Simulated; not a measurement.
# Pd3LuB, PBE: a self-consistent calculation at fixed positions

Program: an electronic-structure code (development build), plane waves with its own PAW datasets. The cell matches entry 1511229 of the Crystallography Open Database, at 0.970 times its volume per atom.

## Input

Lengths are in Å, energies in eV and positions fractional. Keys for the starting density, mixing and convergence are left out.

```yaml
crystal:
  lattice:
    - [4.04906871, 0.0, 0.0]
    - [0.0, 4.04906871, 0.0]
    - [0.0, 0.0, 4.04906871]
  atoms:
    - { symbol: Pd, position: [0.0, 0.5, 0.5] }
    - { symbol: Pd, position: [0.5, 0.0, 0.5] }
    - { symbol: Pd, position: [0.5, 0.5, 0.0] }
    - { symbol: Lu, position: [0.0, 0.0, 0.0] }
    - { symbol: B, position: [0.5, 0.5, 0.5] }
kpoints:
  mp_grid: { grid: [5, 5, 5], shift: [0.0, 0.0, 0.0] }
magnetization:
  spin_polarized: true
scf:
  occupations: { method: fermi_dirac }
hamiltonian:
  pseudopotentials: { kind: paw }
  xc: pbe
basis:
  ecutwfc: 420
```

## Result

- Free energy: -35808.7890 eV per cell, -7161.7578 eV per atom (its zero depends on the PAW datasets)
- Energy extrapolated to zero smearing: -35808.7411 eV per cell
- Valence electrons: 82
- k-points at the start of the run: 10
- Spin: collinear, with every site's spin moment under 0.01 μB

Electrons near each atom are the smooth valence density's integral over a sphere (radii in Å: Pd 1.40, Lu 1.40, B 1.15). The spheres may overlap, only waves up to 11 Å⁻¹ are summed, and the values aren't ionic charges.

| Atom | Electrons |
|---|---|
| Pd 1 | 17.84 |
| Pd 2 | 17.84 |
| Pd 3 | 17.84 |
| Lu 4 | 23.08 |
| B 5 | 3.73 |

Long-wave Fourier components of the smooth valence density, as its integral over the cell times exp(-iG·r), in electrons:

| h k l | d, Å | Re | Im |
|---|---|---|---|
| 0 0 1 | 4.049 | 3.89 | 0.00 |
| 0 1 0 | 4.049 | 3.89 | 0.00 |
| 1 0 0 | 4.049 | 3.89 | 0.00 |
| 0 1 1 | 2.863 | 6.75 | 0.00 |
| 0 1 -1 | 2.863 | 6.75 | 0.00 |
| 1 0 1 | 2.863 | 6.75 | 0.00 |
| 1 0 -1 | 2.863 | 6.75 | 0.00 |
| 1 1 0 | 2.863 | 6.75 | 0.00 |
| 1 -1 0 | 2.863 | 6.75 | 0.00 |
| 1 1 1 | 2.338 | 40.9 | 0.00 |
| 1 1 -1 | 2.338 | 40.9 | 0.00 |
| 1 -1 1 | 2.338 | 40.9 | 0.00 |
| 1 -1 -1 | 2.338 | 40.9 | 0.00 |
| 0 0 2 | 2.025 | 35.7 | 0.00 |

This state isn't known to be the ground state.
